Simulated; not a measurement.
# Sn2Hg2K4Se8, PBE: a self-consistent calculation at fixed positions

Program: an electronic-structure code (development build), plane waves with its own PAW datasets. The cell is strained, with displaced atoms. It was generated, and needn't be a real material.

## Input

Lengths are in Å, energies in eV and positions fractional. Keys for the starting density, mixing and convergence are left out.

```yaml
crystal:
  lattice:
    - [-7.648322, -0.068431, 6.614686]
    - [3.945724, -3.932845, 3.488191]
    - [3.970506, 3.913978, 3.437517]
  atoms:
    - { symbol: Sn, position: [0.281417, 0.279122, 0.273117] }
    - { symbol: Sn, position: [0.750312, 0.76968, 0.785668] }
    - { symbol: Hg, position: [0.992171, 0.018958, 0.977028] }
    - { symbol: Hg, position: [0.500916, 0.533273, 0.469888] }
    - { symbol: K, position: [0.998267, 0.471923, 0.520827] }
    - { symbol: K, position: [0.502402, 0.94469, 0.009463] }
    - { symbol: K, position: [0.257424, 0.739908, 0.741539] }
    - { symbol: K, position: [0.767588, 0.190972, 0.256823] }
    - { symbol: Se, position: [0.456485, 0.405687, 0.149016] }
    - { symbol: Se, position: [0.92342, 0.918998, 0.566363] }
    - { symbol: Se, position: [0.213505, 0.892666, 0.170441] }
    - { symbol: Se, position: [0.732006, 0.37933, 0.732725] }
    - { symbol: Se, position: [0.270578, 0.254648, 0.590464] }
    - { symbol: Se, position: [0.787424, 0.799826, 0.102657] }
    - { symbol: Se, position: [0.011118, 0.400181, 0.041827] }
    - { symbol: Se, position: [0.536159, 0.904833, 0.559263] }
kpoints:
  mp_grid: { grid: [2, 3, 3], shift: [0.5, 0.5, 0.0] }
magnetization:
  spin_polarized: false
scf:
  occupations: { method: fermi_dirac }
  lower_state_search: "off"
hamiltonian:
  pseudopotentials: { kind: paw }
  xc: pbe
basis:
  ecutwfc: 420
```

## Result

- Free energy: -89581.2254 eV per cell, -5598.8266 eV per atom (its zero depends on the PAW datasets)
- Energy extrapolated to zero smearing: -89581.2252 eV per cell
- Valence electrons: 232
- k-points at the start of the run: 9
- Spin: not polarised

Electrons near each atom are the smooth valence density's integral over a sphere (radii in Å: Sn 1.40, Hg 1.40, K 1.40, Se 1.40). The spheres may overlap, only waves up to 11 Å⁻¹ are summed, and the values aren't ionic charges.

| Atom | Electrons |
|---|---|
| Sn 1 | 13.17 |
| Sn 2 | 12.76 |
| Hg 3 | 18.69 |
| Hg 4 | 18.65 |
| K 5 | 7.89 |
| K 6 | 7.90 |
| K 7 | 7.86 |
| K 8 | 7.96 |
| Se 9 | 15.67 |
| Se 10 | 15.19 |
| Se 11 | 15.03 |
| Se 12 | 14.99 |
| Se 13 | 15.54 |
| Se 14 | 15.52 |
| Se 15 | 14.96 |
| Se 16 | 15.09 |

Long-wave Fourier components of the smooth valence density, as its integral over the cell times exp(-iG·r), in electrons:

| h k l | d, Å | Re | Im |
|---|---|---|---|
| 1 0 0 | 10.014 | 0.65 | 6.88 |
| 0 1 0 | 6.284 | 7.25 | 0.38 |
| 0 0 1 | 6.250 | 0.91 | -3.89 |
| 1 0 -1 | 5.542 | 58.0 | -0.64 |
| 1 -1 0 | 5.505 | 49.5 | 5.71 |
| 0 1 1 | 5.208 | 1.69 | 7.14 |
| 1 1 0 | 5.157 | -0.26 | 0.72 |
| 1 0 1 | 5.091 | 6.90 | 15.2 |
| 2 0 0 | 5.007 | 6.32 | 18.9 |
| 1 -1 -1 | 4.907 | -4.97 | 6.68 |
| 1 1 1 | 4.379 | 15.6 | -11.0 |
| 2 0 -1 | 4.101 | -8.36 | 5.88 |
| 2 -1 0 | 4.062 | -12.8 | 0.48 |
| 0 1 -1 | 3.923 | 27.4 | 0.13 |

This state isn't known to be the ground state.
